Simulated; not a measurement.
# Br3NLi6, a composed functional: a self-consistent calculation at fixed positions

Program: an electronic-structure code (development build), plane waves with its own PAW datasets. The cell is a known structure type with other elements put in, at an estimated volume. It was generated, and needn't be a real material.

## Input

Lengths are in Å, energies in eV and positions fractional. Keys for the starting density, mixing and convergence are left out.

```yaml
crystal:
  lattice:
    - [0.0, 4.454114, 4.454114]
    - [4.454114, 0.0, 4.454114]
    - [4.454114, 4.454114, 0.0]
  atoms:
    - { symbol: Br, position: [0.0, 0.0, 0.0] }
    - { symbol: Br, position: [0.25, 0.25, 0.25] }
    - { symbol: Br, position: [0.75, 0.75, 0.75] }
    - { symbol: "N", position: [0.5, 0.5, 0.5] }
    - { symbol: Li, position: [0.6779, 0.3221, 0.6779] }
    - { symbol: Li, position: [0.6779, 0.3221, 0.3221] }
    - { symbol: Li, position: [0.3221, 0.6779, 0.3221] }
    - { symbol: Li, position: [0.3221, 0.6779, 0.6779] }
    - { symbol: Li, position: [0.6779, 0.6779, 0.3221] }
    - { symbol: Li, position: [0.3221, 0.3221, 0.6779] }
kpoints:
  mp_grid: { grid: [4, 4, 4], shift: [0.0, 0.0, 0.0] }
magnetization:
  spin_polarized: false
scf:
  occupations: { method: fermi_dirac }
  lower_state_search: "off"
hamiltonian:
  pseudopotentials: { kind: paw }
  xc: { exchange: r2scan, correlation: pbesol }
basis:
  ecutwfc: 500
```

## Result

- Free energy: -10024.8985 eV per cell, -1002.4898 eV per atom (its zero depends on the PAW datasets)
- Energy extrapolated to zero smearing: -10024.8985 eV per cell
- Valence electrons: 44
- k-points at the start of the run: 8
- Spin: not polarised

Electrons near each atom are the smooth valence density's integral over a sphere (radii in Å: Br 1.40, N 1.02, Li 1.40). The spheres may overlap, only waves up to 11 Å⁻¹ are summed, and the values aren't ionic charges.

| Atom | Electrons |
|---|---|
| Br 1 | 6.14 |
| Br 2 | 6.11 |
| Br 3 | 6.11 |
| N 4 | 5.45 |
| Li 5 | 3.95 |
| Li 6 | 3.95 |
| Li 7 | 3.95 |
| Li 8 | 3.95 |
| Li 9 | 3.95 |
| Li 10 | 3.95 |

Long-wave Fourier components of the smooth valence density, as its integral over the cell times exp(-iG·r), in electrons:

| h k l | d, Å | Re | Im |
|---|---|---|---|
| 0 0 1 | 5.143 | -5.79 | 0.00 |
| 0 1 0 | 5.143 | -5.79 | 0.00 |
| 1 0 0 | 5.143 | -5.79 | 0.00 |
| 1 1 1 | 5.143 | -5.79 | 0.00 |
| 0 1 1 | 4.454 | 6.15 | 0.00 |
| 1 0 1 | 4.454 | 6.15 | 0.00 |
| 1 1 0 | 4.454 | 6.15 | 0.00 |
| 0 1 -1 | 3.150 | 12.8 | 0.00 |
| 1 0 -1 | 3.150 | 12.8 | 0.00 |
| 1 1 2 | 3.150 | 12.8 | 0.00 |
| 1 -1 0 | 3.150 | 12.8 | 0.00 |
| 1 2 1 | 3.150 | 12.8 | 0.00 |
| 2 1 1 | 3.150 | 12.8 | 0.00 |
| 1 1 -1 | 2.686 | -0.91 | 0.00 |

This state isn't known to be the ground state.
